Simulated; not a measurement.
# Ca2Cr4O8, r2SCAN: a self-consistent calculation at fixed positions

Program: an electronic-structure code (development build), plane waves with its own PAW datasets. The cell is a known structure type with other elements put in, at an estimated volume. It was generated, and needn't be a real material.

## Input

Lengths are in Å, energies in eV and positions fractional. Keys for the starting density, mixing and convergence are left out.

```yaml
crystal:
  lattice:
    - [-3.20053856, 3.20053856, 4.13043509]
    - [3.20053856, -3.20053856, 4.13043509]
    - [3.20053856, 3.20053856, -4.13043509]
  atoms:
    - { symbol: Ca, position: [0.625, 0.375, 0.25] }
    - { symbol: Ca, position: [0.375, 0.625, 0.75] }
    - { symbol: Cr, position: [0.0, 0.0, 0.0] }
    - { symbol: Cr, position: [0.0, 0.5, 0.0] }
    - { symbol: Cr, position: [0.5, 0.0, 0.5] }
    - { symbol: Cr, position: [0.0, 0.0, 0.5] }
    - { symbol: O, position: [0.78867, 0.25374, 0.53493] }
    - { symbol: O, position: [0.25374, 0.21881, 0.46507] }
    - { symbol: O, position: [0.21881, 0.25374, 0.96507] }
    - { symbol: O, position: [0.25374, 0.78867, 0.03493] }
    - { symbol: O, position: [0.21133, 0.74626, 0.46507] }
    - { symbol: O, position: [0.74626, 0.21133, 0.96507] }
    - { symbol: O, position: [0.78119, 0.74626, 0.03493] }
    - { symbol: O, position: [0.74626, 0.78119, 0.53493] }
kpoints:
  mp_grid: { grid: [4, 4, 4], shift: [0.5, 0.5, 0.5] }
magnetization:
  spin_polarized: false
scf:
  occupations: { method: fermi_dirac }
  lower_state_search: "off"
hamiltonian:
  pseudopotentials: { kind: paw }
  xc: r2scan
basis:
  ecutwfc: 500
```

## Result

- Free energy: -21727.4023 eV per cell, -1551.9573 eV per atom (its zero depends on the PAW datasets)
- Energy extrapolated to zero smearing: -21727.0284 eV per cell
- Valence electrons: 124
- k-points at the start of the run: 11
- Spin: not polarised

Electrons near each atom are the smooth valence density's integral over a sphere (radii in Å: Ca 1.40, Cr 1.40, O 0.95). The spheres may overlap, only waves up to 11 Å⁻¹ are summed, and the values aren't ionic charges.

| Atom | Electrons |
|---|---|
| Ca 1 | 9.08 |
| Ca 2 | 9.08 |
| Cr 3 | 13.37 |
| Cr 4 | 13.37 |
| Cr 5 | 13.37 |
| Cr 6 | 13.37 |
| O 7 | 5.70 |
| O 8 | 5.70 |
| O 9 | 5.70 |
| O 10 | 5.70 |
| O 11 | 5.70 |
| O 12 | 5.70 |
| O 13 | 5.70 |
| O 14 | 5.70 |

Long-wave Fourier components of the smooth valence density, as its integral over the cell times exp(-iG·r), in electrons:

| h k l | d, Å | Re | Im |
|---|---|---|---|
| 0 1 0 | 5.060 | 16.7 | 0.00 |
| 0 1 -1 | 5.060 | -16.7 | 0.00 |
| 1 0 0 | 5.060 | 16.7 | 0.00 |
| 1 0 -1 | 5.060 | 16.7 | 0.00 |
| 1 -1 1 | 3.200 | -13.7 | 0.00 |
| 1 -1 -1 | 3.200 | 13.7 | 0.00 |
| 0 2 -1 | 3.051 | -11.2 | 0.00 |
| 1 1 0 | 3.051 | 11.2 | 0.00 |
| 1 1 -2 | 3.051 | -11.2 | 0.00 |
| 2 0 -1 | 3.051 | 11.2 | 0.00 |
| 0 1 1 | 2.705 | -20.6 | 0.00 |
| 0 1 -2 | 2.705 | 20.6 | 0.00 |
| 1 0 1 | 2.705 | 20.6 | 0.00 |
| 1 0 -2 | 2.705 | 20.6 | 0.00 |

This state isn't known to be the ground state.
